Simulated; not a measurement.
# Cu4Yb4Ge4, PBE +U: a self-consistent calculation at fixed positions

Program: an electronic-structure code (development build), plane waves with its own PAW datasets. The cell matches entry 1535248 of the Crystallography Open Database, at 0.979 times its volume per atom.

## Input

Lengths are in Å, energies in eV and positions fractional. Keys for the starting density, mixing and convergence are left out.

```yaml
crystal:
  lattice:
    - [8.36793469, 0.0, 0.0]
    - [-2.09198367, 3.6234174, 0.0]
    - [0.0, 0.0, 6.98949738]
  atoms:
    - { symbol: Cu, position: [0.16665, 0.6667, 0.7119] }
    - { symbol: Cu, position: [0.66665, 0.6667, 0.7119] }
    - { symbol: Cu, position: [0.3333, 0.3333, 0.2119] }
    - { symbol: Cu, position: [0.8333, 0.3333, 0.2119] }
    - { symbol: Yb, position: [0.0, 0.0, 0.0] }
    - { symbol: Yb, position: [0.5, 0.0, 0.0] }
    - { symbol: Yb, position: [0.0, 0.0, 0.5] }
    - { symbol: Yb, position: [0.5, 0.0, 0.5] }
    - { symbol: Ge, position: [0.16665, 0.6667, 0.2752] }
    - { symbol: Ge, position: [0.66665, 0.6667, 0.2752] }
    - { symbol: Ge, position: [0.3333, 0.3333, 0.7752] }
    - { symbol: Ge, position: [0.8333, 0.3333, 0.7752] }
kpoints:
  mp_grid: { grid: [3, 5, 3], shift: [0.0, 0.5, 0.0] }
magnetization:
  spin_polarized: true
scf:
  occupations: { method: fermi_dirac, width: 0.0121 }
hamiltonian:
  pseudopotentials: { kind: paw }
  xc: pbe
  hubbard:
    projectors: all-electron-ortho-atomic
    sites:
      - { species: Cu, l: d, u_eff: 1.39 }
      - { species: Yb, l: f, u_eff: 2.63 }
basis:
  ecutwfc: 420
```

## Result

- Free energy: -98863.9028 eV per cell, -8238.6586 eV per atom (its zero depends on the PAW datasets)
- Energy extrapolated to zero smearing: -98863.8993 eV per cell
- Valence electrons: 228
- k-points at the start of the run: 23
- Spin: collinear, with every site's spin moment under 0.01 μB

Electrons near each atom are the smooth valence density's integral over a sphere (radii in Å: Cu 1.40, Yb 1.40, Ge 1.40). The spheres may overlap, only waves up to 11 Å⁻¹ are summed, and the values aren't ionic charges.

| Atom | Electrons |
|---|---|
| Cu 1 | 18.80 |
| Cu 2 | 18.80 |
| Cu 3 | 18.80 |
| Cu 4 | 18.80 |
| Yb 5 | 22.17 |
| Yb 6 | 22.17 |
| Yb 7 | 22.17 |
| Yb 8 | 22.17 |
| Ge 9 | 13.21 |
| Ge 10 | 13.21 |
| Ge 11 | 13.21 |
| Ge 12 | 13.21 |

Long-wave Fourier components of the smooth valence density, as its integral over the cell times exp(-iG·r), in electrons:

| h k l | d, Å | Re | Im |
|---|---|---|---|
| 2 0 0 | 3.623 | 19.9 | -0.02 |
| 2 -1 0 | 3.623 | 19.9 | -0.02 |
| 0 1 0 | 3.623 | 19.9 | 0.00 |
| 0 0 2 | 3.495 | -23.5 | -15.5 |
| 2 0 1 | 3.217 | 16.1 | 17.9 |
| 2 0 -1 | 3.217 | -16.1 | 17.9 |
| 2 -1 1 | 3.217 | -16.1 | -17.9 |
| 2 -1 -1 | 3.217 | 16.1 | -17.9 |
| 0 1 1 | 3.217 | -16.1 | -17.9 |
| 0 1 -1 | 3.217 | 16.1 | -17.9 |
| 2 0 2 | 2.515 | 98.6 | 6.83 |
| 2 0 -2 | 2.515 | 98.6 | -6.80 |
| 2 -1 2 | 2.515 | 98.6 | 6.83 |
| 2 -1 -2 | 2.515 | 98.6 | -6.80 |

This state isn't known to be the ground state.
